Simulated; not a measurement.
# Co2O6Ca2, PBE +U: a self-consistent calculation at fixed positions

Program: an electronic-structure code (development build), plane waves with its own PAW datasets. The cell is a known structure type with other elements put in, at an estimated volume. It was generated, and needn't be a real material.

## Input

Lengths are in Å, energies in eV and positions fractional. Keys for the starting density, mixing and convergence are left out.

```yaml
crystal:
  lattice:
    - [0.0, 3.71922761, 3.71922761]
    - [3.71922761, 0.0, 3.71922761]
    - [3.71922761, 3.71922761, 0.0]
  atoms:
    - { symbol: Co, position: [0.0, 0.0, 0.0], spin: 3.0 }
    - { symbol: Co, position: [0.5, 0.5, 0.5], spin: 3.0 }
    - { symbol: O, position: [0.75, 0.25, 0.25] }
    - { symbol: O, position: [0.25, 0.75, 0.75] }
    - { symbol: O, position: [0.25, 0.75, 0.25] }
    - { symbol: O, position: [0.75, 0.25, 0.75] }
    - { symbol: O, position: [0.25, 0.25, 0.75] }
    - { symbol: O, position: [0.75, 0.75, 0.25] }
    - { symbol: Ca, position: [0.25, 0.25, 0.25] }
    - { symbol: Ca, position: [0.75, 0.75, 0.75] }
kpoints:
  mp_grid: { grid: [4, 4, 4], shift: [0.0, 0.0, 0.0] }
magnetization:
  spin_polarized: true
scf:
  occupations: { method: fermi_dirac }
hamiltonian:
  pseudopotentials: { kind: paw }
  xc: pbe
  hubbard:
    sites: [{ species: Co, l: d, u_eff: 2.65 }]
    projectors: all-electron-ortho-atomic
basis:
  ecutwfc: 420
```

## Result

- Free energy: -17288.6157 eV per cell, -1728.8616 eV per atom (its zero depends on the PAW datasets)
- Energy extrapolated to zero smearing: -17288.5441 eV per cell
- Valence electrons: 90
- k-points at the start of the run: 36 (the crystal's symmetry wasn't imposed)
- Spin: collinear
- Total spin moment of the cell: about 5.2 μB

Electrons near each atom are the smooth valence density's integral over a sphere (radii in Å: Co 1.39, O 0.95, Ca 1.40). The spheres may overlap, only waves up to 11 Å⁻¹ are summed, and the values aren't ionic charges. The spin moments are the program's own, from other spheres that don't overlap.

| Atom | Electrons | Spin moment, μB |
|---|---|---|
| Co 1 | 18.27 | 1.99 |
| Co 2 | 18.27 | 2.00 |
| O 3 | 5.70 | 0.13 |
| O 4 | 5.70 | 0.13 |
| O 5 | 5.70 | 0.13 |
| O 6 | 5.70 | 0.13 |
| O 7 | 5.70 | 0.14 |
| O 8 | 5.70 | 0.14 |
| Ca 9 | 8.47 | 0.01 |
| Ca 10 | 8.47 | 0.01 |

Long-wave Fourier components of the smooth valence density, as the integral over the cell of the density times exp(-iG·r), in electrons:

| h k l | d, Å | Re | Im |
|---|---|---|---|
| 0 1 1 | 3.719 | 23.9 | 0.00 |
| 1 0 1 | 3.719 | 23.9 | 0.00 |
| 1 1 0 | 3.719 | 23.9 | 0.00 |
| 0 1 -1 | 2.630 | 24.7 | 0.00 |
| 1 0 -1 | 2.630 | 24.7 | 0.00 |
| 1 1 2 | 2.630 | 24.7 | 0.00 |
| 1 2 1 | 2.630 | 24.7 | 0.00 |
| 1 -1 0 | 2.630 | 24.8 | 0.00 |
| 2 1 1 | 2.630 | 24.7 | 0.00 |
| 0 1 2 | 2.243 | -0.04 | 0.00 |
| 0 2 1 | 2.243 | 0.02 | 0.00 |
| 1 0 2 | 2.243 | -0.04 | 0.00 |
| 1 1 -1 | 2.243 | -0.07 | 0.00 |
| 1 2 2 | 2.243 | 0.04 | 0.00 |

A later search on this cell and these settings reached a state 2.1 meV per atom lower, so the state above isn't the ground state.
